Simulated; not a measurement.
# H2Cr, PBE0: a self-consistent calculation at fixed positions

Program: an electronic-structure code (development build), plane waves with its own PAW datasets. The cell matches entry 4124683 of the Crystallography Open Database, at 1.035 times its volume per atom.

## Input

Lengths are in Å, energies in eV and positions fractional. Keys for the starting density, mixing and convergence are left out.

```yaml
crystal:
  lattice:
    - [0.0, 1.952496, 1.952496]
    - [1.952496, 0.0, 1.952496]
    - [1.952496, 1.952496, 0.0]
  atoms:
    - { symbol: H, position: [0.25, 0.25, 0.25] }
    - { symbol: H, position: [0.75, 0.75, 0.75] }
    - { symbol: Cr, position: [0.0, 0.0, 0.0] }
kpoints:
  mp_grid: { grid: [5, 5, 5], shift: [0, 0, 0] }
magnetization:
  spin_polarized: false
scf:
  occupations: { method: fermi_dirac }
hamiltonian:
  pseudopotentials: { kind: paw }
  xc: pbe0
basis:
  ecutwfc: 420
```

## Result

The hybrid ran on the mesh above. Its free energy and density were then corrected to a 8×8×8 mesh, by adding the change that a PBE run showed between the two meshes.

- Free energy: -3407.2823 eV per cell, -1135.7608 eV per atom (its zero depends on the PAW datasets)
- Valence electrons: 16
- k-points at the start of the run: 10
- Spin: not polarised

Electrons near each atom are the smooth valence density's integral over a sphere (radii in Å: H 0.66, Cr 1.40). The spheres may overlap, only waves up to 11 Å⁻¹ are summed, and the values aren't ionic charges.

| Atom | Electrons |
|---|---|
| H 1 | 0.85 |
| H 2 | 0.85 |
| Cr 3 | 14.54 |

Long-wave Fourier components of the smooth valence density, as its integral over the cell times exp(-iG·r), in electrons:

| h k l | d, Å | Re | Im |
|---|---|---|---|
| 0 0 1 | 2.255 | 7.42 | 0.00 |
| 0 1 0 | 2.255 | 7.42 | 0.00 |
| 1 0 0 | 2.255 | 7.42 | 0.00 |
| 1 1 1 | 2.255 | 7.42 | 0.00 |
| 0 1 1 | 1.952 | 5.55 | 0.00 |
| 1 0 1 | 1.952 | 5.55 | 0.00 |
| 1 1 0 | 1.952 | 5.55 | 0.00 |
| 1 2 1 | 1.381 | 4.29 | 0.00 |
| 2 1 1 | 1.381 | 4.29 | 0.00 |
| 0 1 -1 | 1.381 | 4.29 | 0.00 |
| 1 0 -1 | 1.381 | 4.29 | 0.00 |
| 1 1 2 | 1.381 | 4.29 | 0.00 |
| 1 -1 0 | 1.381 | 4.29 | 0.00 |
| 0 1 2 | 1.177 | 2.69 | 0.00 |

This state isn't known to be the ground state.
